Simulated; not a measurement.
# Sr4Zn2N4, a composed functional: a self-consistent calculation at fixed positions

Program: an electronic-structure code (development build), plane waves with its own PAW datasets. The cell is strained, with displaced atoms. It was generated, and needn't be a real material.

## Input

Lengths are in Å, energies in eV and positions fractional. Keys for the starting density, mixing and convergence are left out.

```yaml
crystal:
  lattice:
    - [-0.092977, 7.792748, -0.06234]
    - [3.755095, -0.046488, 0.039601]
    - [1.787897, 1.977212, -6.146219]
  atoms:
    - { symbol: Sr, position: [0.155805, 0.332265, 0.322061] }
    - { symbol: Sr, position: [0.671026, 0.333411, 0.312508] }
    - { symbol: Sr, position: [0.33279, 0.69942, 0.673646] }
    - { symbol: Sr, position: [0.850661, 0.662654, 0.670825] }
    - { symbol: Zn, position: [0.000745, 0.986939, 0.992069] }
    - { symbol: Zn, position: [0.492825, 0.014344, 0.002516] }
    - { symbol: "N", position: [0.070948, 0.163709, 0.699231] }
    - { symbol: "N", position: [0.58123, 0.167613, 0.693579] }
    - { symbol: "N", position: [0.421307, 0.860197, 0.292963] }
    - { symbol: "N", position: [0.921969, 0.847674, 0.286887] }
kpoints:
  mp_grid: { grid: [3, 5, 3], shift: [0.5, 0.5, 0.0] }
magnetization:
  spin_polarized: false
scf:
  occupations: { method: fermi_dirac }
  lower_state_search: "off"
hamiltonian:
  pseudopotentials: { kind: paw }
  xc: { exchange: r2scan, correlation: pbesol }
basis:
  ecutwfc: 500
```

## Result

- Free energy: -22459.3818 eV per cell, -2245.9382 eV per atom (its zero depends on the PAW datasets)
- Energy extrapolated to zero smearing: -22459.3816 eV per cell
- Valence electrons: 84
- k-points at the start of the run: 23
- Spin: not polarised

Electrons near each atom are the smooth valence density's integral over a sphere (radii in Å: Sr 1.40, Zn 1.40, N 1.02). The spheres may overlap, only waves up to 11 Å⁻¹ are summed, and the values aren't ionic charges.

| Atom | Electrons |
|---|---|
| Sr 1 | 8.18 |
| Sr 2 | 8.17 |
| Sr 3 | 8.17 |
| Sr 4 | 8.18 |
| Zn 5 | 12.14 |
| Zn 6 | 12.00 |
| N 7 | 4.93 |
| N 8 | 4.80 |
| N 9 | 4.89 |
| N 10 | 4.89 |

Long-wave Fourier components of the smooth valence density, as the integral over the cell of the density times exp(-iG·r), in electrons:

| h k l | d, Å | Re | Im |
|---|---|---|---|
| 1 0 0 | 7.392 | 1.62 | -0.38 |
| 0 0 1 | 6.149 | 1.82 | -0.32 |
| 1 0 1 | 5.693 | 0.10 | 0.66 |
| 1 0 -1 | 4.129 | -1.08 | -1.15 |
| 2 0 1 | 3.731 | 14.8 | 1.69 |
| 2 0 0 | 3.696 | 18.0 | 1.20 |
| 0 1 0 | 3.611 | 17.1 | -0.26 |
| 0 1 1 | 3.569 | 15.2 | 0.27 |
| 1 -1 0 | 3.393 | -2.10 | -2.89 |
| 1 1 1 | 3.314 | 0.53 | 2.59 |
| 1 0 2 | 3.222 | -0.31 | 0.24 |
| 1 -1 -1 | 3.123 | 0.55 | -1.46 |
| 1 1 0 | 3.114 | -0.02 | 0.01 |
| 0 0 2 | 3.074 | -7.50 | -1.31 |

This state isn't known to be the ground state.
